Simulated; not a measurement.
# Cd3Zr, r2SCAN: a self-consistent calculation at fixed positions

Program: an electronic-structure code (development build), plane waves with its own PAW datasets. The cell is strained, with displaced atoms. It was generated, and needn't be a real material.

## Input

Lengths are in Å, energies in eV and positions fractional. Keys for the starting density, mixing and convergence are left out.

```yaml
crystal:
  lattice:
    - [4.394246, -0.047304, -0.021914]
    - [-0.047304, 4.464538, 0.042716]
    - [-0.021378, 0.04167, 4.29206]
  atoms:
    - { symbol: Cd, position: [0.004646, 0.516521, 0.47768] }
    - { symbol: Cd, position: [0.490928, 0.019114, 0.513281] }
    - { symbol: Cd, position: [0.46826, 0.479046, 0.016505] }
    - { symbol: Zr, position: [0.009632, 0.029226, 0.970715] }
kpoints:
  mp_grid: { grid: [4, 4, 4], shift: [0.5, 0.5, 0.5] }
magnetization:
  spin_polarized: false
scf:
  occupations: { method: cold, width: 0.2855 }
  lower_state_search: "off"
hamiltonian:
  pseudopotentials: { kind: paw }
  xc: r2scan
basis:
  ecutwfc: 500
```

## Result

- Free energy: -28999.8777 eV per cell, -7249.9694 eV per atom (its zero depends on the PAW datasets)
- Energy extrapolated to zero smearing: -28999.8891 eV per cell
- Valence electrons: 72
- k-points at the start of the run: 32
- Spin: not polarised

Electrons near each atom are the smooth valence density's integral over a sphere (radii in Å: Cd 1.40, Zr 1.40). The spheres may overlap, only waves up to 11 Å⁻¹ are summed, and the values aren't ionic charges.

| Atom | Electrons |
|---|---|
| Cd 1 | 18.87 |
| Cd 2 | 18.88 |
| Cd 3 | 18.88 |
| Zr 4 | 9.90 |

Long-wave Fourier components of the smooth valence density, as the integral over the cell of the density times exp(-iG·r), in electrons:

| h k l | d, Å | Re | Im |
|---|---|---|---|
| 0 1 0 | 4.463 | -8.06 | -3.98 |
| 1 0 0 | 4.393 | -7.70 | -5.17 |
| 0 0 1 | 4.291 | -8.06 | -1.09 |
| 1 -1 0 | 3.165 | -7.61 | -1.80 |
| 0 1 1 | 3.123 | -7.50 | 2.91 |
| 1 1 0 | 3.098 | -8.56 | 5.70 |
| 1 0 -1 | 3.085 | -7.26 | -1.33 |
| 0 1 -1 | 3.064 | -8.17 | -8.15 |
| 1 0 1 | 3.055 | -7.66 | -2.47 |
| 1 -1 -1 | 2.572 | 40.0 | 4.05 |
| 1 -1 1 | 2.522 | 39.3 | 4.57 |
| 1 1 1 | 2.520 | 39.4 | 0.74 |
| 1 1 -1 | 2.504 | 37.6 | 0.13 |
| 0 2 0 | 2.232 | 34.1 | -3.31 |

This state isn't known to be the ground state.
